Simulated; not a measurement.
# N2Ti2I2, a composed functional: a self-consistent calculation at fixed positions

Program: an electronic-structure code (development build), plane waves with its own PAW datasets. The cell is strained, with displaced atoms. It was generated, and needn't be a real material.

## Input

Lengths are in Å, energies in eV and positions fractional. Keys for the starting density, mixing and convergence are left out.

```yaml
crystal:
  lattice:
    - [3.82643, -0.056208, 0.016295]
    - [-0.050133, 3.392698, -0.070496]
    - [0.037026, -0.179599, 8.707089]
  atoms:
    - { symbol: "N", position: [0.994071, 0.007373, 0.972821] }
    - { symbol: "N", position: [0.502255, 0.495289, 0.035539] }
    - { symbol: Ti, position: [0.998367, 0.506772, 0.067756], spin: 1.0 }
    - { symbol: Ti, position: [0.479816, 0.987474, 0.921996], spin: 1.0 }
    - { symbol: I, position: [0.974623, 0.995941, 0.320301] }
    - { symbol: I, position: [0.506063, 0.498504, 0.678914] }
kpoints:
  mp_grid: { grid: [5, 5, 2], shift: [0, 0, 0] }
magnetization:
  spin_polarized: true
scf:
  occupations: { method: cold, width: 0.1193 }
hamiltonian:
  pseudopotentials: { kind: paw }
  xc: { exchange: pbesol, correlation: pbesol, exx: { coeff: 0.356 } }
basis:
  ecutwfc: 420
```

## Result

- Free energy: -20676.7997 eV per cell, -3446.1333 eV per atom (its zero depends on the PAW datasets)
- Energy extrapolated to zero smearing: -20676.7997 eV per cell
- Valence electrons: 68
- k-points at the start of the run: 26
- Spin: collinear, with every site's spin moment under 0.01 μB

Electrons near each atom are the smooth valence density's integral over a sphere (radii in Å: N 1.02, Ti 1.40, I 1.40). The spheres may overlap, only waves up to 11 Å⁻¹ are summed, and the values aren't ionic charges.

| Atom | Electrons |
|---|---|
| N 1 | 5.24 |
| N 2 | 5.18 |
| Ti 3 | 12.11 |
| Ti 4 | 11.83 |
| I 5 | 15.20 |
| I 6 | 15.21 |

Long-wave Fourier components of the smooth valence density, as its integral over the cell times exp(-iG·r), in electrons:

| h k l | d, Å | Re | Im |
|---|---|---|---|
| 0 0 1 | 8.701 | 15.7 | 0.32 |
| 0 0 2 | 4.351 | 2.34 | 0.24 |
| 1 0 0 | 3.825 | -0.07 | 1.59 |
| 1 0 1 | 3.511 | 2.17 | -27.6 |
| 1 0 -1 | 3.492 | -1.31 | 24.3 |
| 0 1 0 | 3.389 | -0.02 | 0.86 |
| 0 1 -1 | 3.203 | -0.35 | 11.8 |
| 0 1 1 | 3.115 | 0.04 | -10.6 |
| 0 0 3 | 2.900 | 27.5 | -0.05 |
| 1 0 2 | 2.884 | 0.77 | 5.07 |
| 1 0 -2 | 2.862 | 1.03 | -8.07 |
| 0 1 -2 | 2.729 | -0.16 | -27.2 |
| 0 1 2 | 2.622 | -1.03 | 26.4 |
| 1 -1 0 | 2.574 | 11.0 | 0.23 |

This state isn't known to be the ground state.
